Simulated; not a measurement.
# Te8Rb2Gd2, a composed functional: a self-consistent calculation at fixed positions

Program: an electronic-structure code (development build), plane waves with its own PAW datasets. The cell is a slab in vacuum. It was generated, and needn't be a real material.

## Input

Lengths are in Å, energies in eV and positions fractional. Keys for the starting density, mixing and convergence are left out.

```yaml
crystal:
  lattice:
    - [6.885828, 0.0, 0.0]
    - [0.084894, 9.012648, 0.0]
    - [0.0, 0.0, 22.91897652]
  atoms:
    - { symbol: Te, position: [0.105974, 0.302515, 0.44336486] }
    - { symbol: Te, position: [0.59731, 0.289492, 0.3738195] }
    - { symbol: Te, position: [0.375862, 0.304871, 0.52376585] }
    - { symbol: Te, position: [0.903484, 0.294953, 0.57947392] }
    - { symbol: Te, position: [0.399738, 0.704556, 0.43573249] }
    - { symbol: Te, position: [0.909982, 0.70178, 0.37087171] }
    - { symbol: Te, position: [0.117821, 0.700735, 0.51868847] }
    - { symbol: Te, position: [0.620469, 0.704503, 0.58250892] }
    - { symbol: Rb, position: [0.272995, 0.006357, 0.6285824] }
    - { symbol: Rb, position: [0.75684, 0.996802, 0.48386904] }
    - { symbol: Gd, position: [0.239853, 0.508814, 0.62912829] }
    - { symbol: Gd, position: [0.757938, 0.492775, 0.48357163] }
kpoints:
  mp_grid: { grid: [3, 2, 1], shift: [0.5, 0.0, 0.0] }
magnetization:
  spin_polarized: false
scf:
  occupations: { method: fermi_dirac }
  lower_state_search: "off"
hamiltonian:
  pseudopotentials: { kind: paw }
  xc: { exchange: rpw86, correlation: pbe }
efield:
  axis: 3
  dipole_correction: true
basis:
  ecutwfc: 420
```

## Result

- Free energy: -81642.4637 eV per cell, -6803.5386 eV per atom (its zero depends on the PAW datasets)
- Energy extrapolated to zero smearing: -81641.9228 eV per cell
- Valence electrons: 182
- k-points at the start of the run: 4
- Spin: not polarised

Electrons near each atom are the smooth valence density's integral over a sphere (radii in Å: Te 1.40, Rb 1.40, Gd 1.40). The spheres may overlap, only waves up to 11 Å⁻¹ are summed, and the values aren't ionic charges.

| Atom | Electrons |
|---|---|
| Te 1 | 14.07 |
| Te 2 | 13.91 |
| Te 3 | 14.17 |
| Te 4 | 14.12 |
| Te 5 | 13.99 |
| Te 6 | 13.89 |
| Te 7 | 14.12 |
| Te 8 | 14.09 |
| Rb 9 | 7.43 |
| Rb 10 | 7.45 |
| Gd 11 | 15.79 |
| Gd 12 | 15.81 |

Long-wave Fourier components of the smooth valence density, as its integral over the cell times exp(-iG·r), in electrons:

| h k l | d, Å | Re | Im |
|---|---|---|---|
| 0 0 1 | 22.919 | -155 | 1.51 |
| 0 0 2 | 11.460 | 90.7 | -2.84 |
| 0 1 0 | 9.013 | -52.3 | 0.17 |
| 0 1 1 | 8.387 | 45.3 | -1.11 |
| 0 1 -1 | 8.387 | 44.5 | 2.06 |
| 0 0 3 | 7.640 | -23.3 | 3.42 |
| 0 1 2 | 7.084 | -27.5 | 0.34 |
| 0 1 -2 | 7.084 | -26.2 | -4.15 |
| 1 0 0 | 6.886 | 2.83 | -2.52 |
| 1 0 1 | 6.594 | 14.6 | 1.63 |
| 1 0 -1 | 6.594 | -20.1 | 1.12 |
| 1 0 2 | 5.902 | -17.7 | 0.27 |
| 1 0 -2 | 5.902 | 23.0 | 1.78 |
| 0 1 3 | 5.828 | 8.64 | 1.52 |

This state isn't known to be the ground state.
